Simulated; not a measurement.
# La4S8Cu4, a composed functional +U: a self-consistent calculation at fixed positions

Program: an electronic-structure code (development build), plane waves with its own PAW datasets. The cell is strained, with displaced atoms. It was generated, and needn't be a real material.

## Input

Lengths are in Å, energies in eV and positions fractional. Keys for the starting density, mixing and convergence are left out.

```yaml
crystal:
  lattice:
    - [6.791867, 0.040608, 0.014255]
    - [0.044853, 7.442091, -0.27276]
    - [-1.064684, -0.261862, 7.132582]
  atoms:
    - { symbol: La, position: [0.816312, 0.045432, 0.212551] }
    - { symbol: La, position: [0.168769, 0.584029, 0.318602] }
    - { symbol: La, position: [0.198834, 0.97842, 0.805302] }
    - { symbol: La, position: [0.808728, 0.454806, 0.648934] }
    - { symbol: S, position: [0.448473, 0.646375, 0.756029] }
    - { symbol: S, position: [0.558215, 0.10936, 0.792393] }
    - { symbol: S, position: [0.575228, 0.3894, 0.284214] }
    - { symbol: S, position: [0.393416, 0.882806, 0.254131] }
    - { symbol: Cu, position: [0.382451, 0.130314, 0.412571] }
    - { symbol: Cu, position: [0.62858, 0.700193, 0.103609] }
    - { symbol: Cu, position: [0.605758, 0.845446, 0.576515] }
    - { symbol: Cu, position: [0.384755, 0.368328, 0.930168] }
    - { symbol: S, position: [0.090098, 0.196456, 0.451382] }
    - { symbol: S, position: [0.91292, 0.729255, 0.000268] }
    - { symbol: S, position: [0.878579, 0.74315, 0.55644] }
    - { symbol: S, position: [0.069519, 0.259344, 0.003271] }
kpoints:
  mp_grid: { grid: [3, 3, 3], shift: [0.5, 0.0, 0.0] }
magnetization:
  spin_polarized: false
scf:
  occupations: { method: methfessel_paxton, width: 0.1739 }
  lower_state_search: "off"
hamiltonian:
  pseudopotentials: { kind: paw }
  xc: { exchange: { rpw86: 0.75, b88: 0.25 }, correlation: pbe }
  hubbard:
    projectors: all-electron-ortho-atomic
    sites: [{ species: Cu, l: d, u: 6.11, j: 0.64 }]
basis:
  ecutwfc: 420
```

## Result

- Free energy: -59116.1063 eV per cell, -3694.7566 eV per atom (its zero depends on the PAW datasets)
- Energy extrapolated to zero smearing: -59116.1063 eV per cell
- Valence electrons: 168
- k-points at the start of the run: 14
- Spin: not polarised

Electrons near each atom are the smooth valence density's integral over a sphere (radii in Å: La 1.40, S 1.32, Cu 1.40). The spheres may overlap, only waves up to 11 Å⁻¹ are summed, and the values aren't ionic charges.

| Atom | Electrons |
|---|---|
| La 1 | 8.21 |
| La 2 | 8.11 |
| La 3 | 8.21 |
| La 4 | 8.31 |
| S 5 | 5.35 |
| S 6 | 5.38 |
| S 7 | 5.29 |
| S 8 | 5.53 |
| Cu 9 | 18.91 |
| Cu 10 | 18.59 |
| Cu 11 | 18.87 |
| Cu 12 | 18.34 |
| S 13 | 5.63 |
| S 14 | 5.46 |
| S 15 | 5.82 |
| S 16 | 5.40 |

Eigenvalues of the Hubbard occupation matrices (for one spin):

- Cu 9 3d: 0.97 0.98 0.99 0.99 0.99
- Cu 10 3d: 0.96 0.99 0.99 0.99 0.99
- Cu 11 3d: 0.97 0.98 0.99 0.99 0.99
- Cu 12 3d: 0.98 0.99 0.99 0.99 0.99

Long-wave Fourier components of the smooth valence density, as its integral over the cell times exp(-iG·r), in electrons:

| h k l | d, Å | Re | Im |
|---|---|---|---|
| 0 1 0 | 7.427 | 7.13 | 7.52 |
| 0 0 1 | 7.121 | -3.54 | -5.38 |
| 1 0 0 | 6.720 | -40.8 | 1.00 |
| 0 1 -1 | 5.337 | -23.4 | 2.07 |
| 1 0 -1 | 5.285 | 0.74 | -1.58 |
| 1 1 0 | 4.986 | -38.0 | -6.61 |
| 1 -1 0 | 4.980 | 29.6 | 2.03 |
| 0 1 1 | 4.964 | -22.3 | -4.17 |
| 1 0 1 | 4.567 | 1.65 | -2.78 |
| 1 1 -1 | 4.422 | 20.4 | 6.94 |
| 1 -1 -1 | 4.199 | 23.8 | 5.09 |
| 1 -1 1 | 3.972 | 29.3 | 6.14 |
| 1 1 1 | 3.814 | 21.3 | 10.2 |
| 0 2 0 | 3.714 | -16.9 | -0.88 |

This state isn't known to be the ground state.
